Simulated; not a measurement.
# GaRhTb3Mg3, a composed functional: a self-consistent calculation at fixed positions

Program: an electronic-structure code (development build), plane waves with its own PAW datasets. The cell is a stack of two films. It was generated, and needn't be a real material.

## Input

Lengths are in Å, energies in eV and positions fractional. Keys for the starting density, mixing and convergence are left out.

```yaml
crystal:
  lattice:
    - [3.411076, 0.128506, 0.114389]
    - [-0.128506, -3.324594, -0.143016]
    - [0.588353, 0.73559, 17.609051]
  atoms:
    - { symbol: Ga, position: [0.858674, 0.499168, 0.030835] }
    - { symbol: Rh, position: [0.450355, 0.963147, 0.098453] }
    - { symbol: Tb, position: [0.050705, 0.089078, 0.222885] }
    - { symbol: Tb, position: [0.071685, 0.110412, 0.487236] }
    - { symbol: Tb, position: [0.996088, 0.098369, 0.769157] }
    - { symbol: Mg, position: [0.57463, 0.659377, 0.362508] }
    - { symbol: Mg, position: [0.56137, 0.607928, 0.631133] }
    - { symbol: Mg, position: [0.572838, 0.619903, 0.906809] }
kpoints:
  mp_grid: { grid: [5, 5, 1], shift: [0.5, 0.0, 0.5] }
magnetization:
  spin_polarized: false
scf:
  occupations: { method: fermi_dirac }
  lower_state_search: standard
hamiltonian:
  pseudopotentials: { kind: paw }
  xc: { exchange: r2scan, correlation: pbe }
basis:
  ecutwfc: 500
```

## Result

- Free energy: -45833.6130 eV per cell, -5729.2016 eV per atom (its zero depends on the PAW datasets)
- Energy extrapolated to zero smearing: -45833.3882 eV per cell
- Valence electrons: 117
- k-points at the start of the run: 13
- Spin: not polarised

Electrons near each atom are the smooth valence density's integral over a sphere (radii in Å: Ga 1.40, Rh 1.40, Tb 1.40, Mg 1.40). The spheres may overlap, only waves up to 11 Å⁻¹ are summed, and the values aren't ionic charges.

| Atom | Electrons |
|---|---|
| Ga 1 | 12.11 |
| Rh 2 | 16.35 |
| Tb 3 | 16.89 |
| Tb 4 | 16.79 |
| Tb 5 | 16.77 |
| Mg 6 | 8.97 |
| Mg 7 | 8.88 |
| Mg 8 | 8.92 |

Long-wave Fourier components of the smooth valence density, as its integral over the cell times exp(-iG·r), in electrons:

| h k l | d, Å | Re | Im |
|---|---|---|---|
| 0 0 1 | 17.535 | 8.17 | -8.37 |
| 0 0 2 | 8.768 | 1.82 | -10.1 |
| 0 0 3 | 5.845 | -11.0 | -16.1 |
| 0 0 4 | 4.384 | 13.2 | -4.29 |
| 0 0 5 | 3.507 | -1.67 | -9.21 |
| 1 0 0 | 3.399 | 10.2 | 4.35 |
| 1 0 1 | 3.376 | -13.9 | 9.28 |
| 0 1 0 | 3.309 | 16.6 | -3.01 |
| 0 1 -1 | 3.301 | -4.66 | 15.0 |
| 1 0 -1 | 3.298 | -0.70 | 6.40 |
| 1 0 2 | 3.237 | -15.4 | 7.41 |
| 0 1 1 | 3.205 | -4.51 | -5.01 |
| 0 1 -2 | 3.182 | -13.2 | 16.2 |
| 1 0 -2 | 3.104 | -6.06 | 1.35 |

This state isn't known to be the ground state.
